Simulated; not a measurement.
# Ca6Te6, PBE: a self-consistent calculation at fixed positions

Program: an electronic-structure code (development build), plane waves with its own PAW datasets. The cell is a slab in vacuum. It was generated, and needn't be a real material.

## Input

Lengths are in Å, energies in eV and positions fractional. Keys for the starting density, mixing and convergence are left out.

```yaml
crystal:
  lattice:
    - [4.606224, 0.0, 0.0]
    - [-0.062847, -4.556943, 0.0]
    - [0.0, 0.0, 33.1880258]
  atoms:
    - { symbol: Ca, position: [0.752903, 0.73164, 0.25611647] }
    - { symbol: Ca, position: [0.271663, 0.247633, 0.35629462] }
    - { symbol: Ca, position: [0.72752, 0.783666, 0.45352585] }
    - { symbol: Ca, position: [0.279668, 0.2664, 0.54893095] }
    - { symbol: Ca, position: [0.763253, 0.773473, 0.64353816] }
    - { symbol: Ca, position: [0.277338, 0.255736, 0.74388353] }
    - { symbol: Te, position: [0.241089, 0.227394, 0.25822903] }
    - { symbol: Te, position: [0.750293, 0.774542, 0.35600553] }
    - { symbol: Te, position: [0.26282, 0.282246, 0.45697711] }
    - { symbol: Te, position: [0.775901, 0.755839, 0.54895585] }
    - { symbol: Te, position: [0.271638, 0.246432, 0.64553686] }
    - { symbol: Te, position: [0.756928, 0.758422, 0.73850028] }
kpoints:
  mp_grid: { grid: [4, 4, 1], shift: [0.5, 0.5, 0.0] }
magnetization:
  spin_polarized: false
scf:
  occupations: { method: gaussian, width: 0.1783 }
  lower_state_search: "off"
hamiltonian:
  pseudopotentials: { kind: paw }
  xc: pbe
efield:
  axis: 3
  dipole_correction: true
basis:
  ecutwfc: 420
```

## Result

- Free energy: -52799.5995 eV per cell, -4399.9666 eV per atom (its zero depends on the PAW datasets)
- Energy extrapolated to zero smearing: -52799.5995 eV per cell
- Valence electrons: 156
- k-points at the start of the run: 8
- Spin: not polarised

Electrons near each atom are the smooth valence density's integral over a sphere (radii in Å: Ca 1.40, Te 1.40). The spheres may overlap, only waves up to 11 Å⁻¹ are summed, and the values aren't ionic charges.

| Atom | Electrons |
|---|---|
| Ca 1 | 8.31 |
| Ca 2 | 8.35 |
| Ca 3 | 8.36 |
| Ca 4 | 8.38 |
| Ca 5 | 8.37 |
| Ca 6 | 8.32 |
| Te 7 | 14.18 |
| Te 8 | 14.21 |
| Te 9 | 14.23 |
| Te 10 | 14.23 |
| Te 11 | 14.21 |
| Te 12 | 14.19 |

Long-wave Fourier components of the smooth valence density, as its integral over the cell times exp(-iG·r), in electrons:

| h k l | d, Å | Re | Im |
|---|---|---|---|
| 0 0 1 | 33.188 | -84.1 | 0.79 |
| 0 0 2 | 16.594 | -20.4 | -1.82 |
| 0 0 3 | 11.063 | 21.5 | 1.18 |
| 0 0 4 | 8.297 | 22.8 | 0.57 |
| 0 0 5 | 6.638 | -8.80 | -0.17 |
| 0 0 6 | 5.531 | -20.0 | -1.39 |
| 0 0 7 | 4.741 | -6.99 | -0.29 |
| 1 0 0 | 4.606 | -3.34 | 0.21 |
| 1 0 1 | 4.562 | -2.74 | -1.16 |
| 1 0 -1 | 4.562 | 7.90 | 0.58 |
| 0 1 0 | 4.557 | 3.49 | -0.03 |
| 0 1 1 | 4.515 | -6.10 | -1.17 |
| 0 1 -1 | 4.515 | 4.19 | 0.69 |
| 1 0 2 | 4.438 | -3.55 | -1.54 |

This state isn't known to be the ground state.
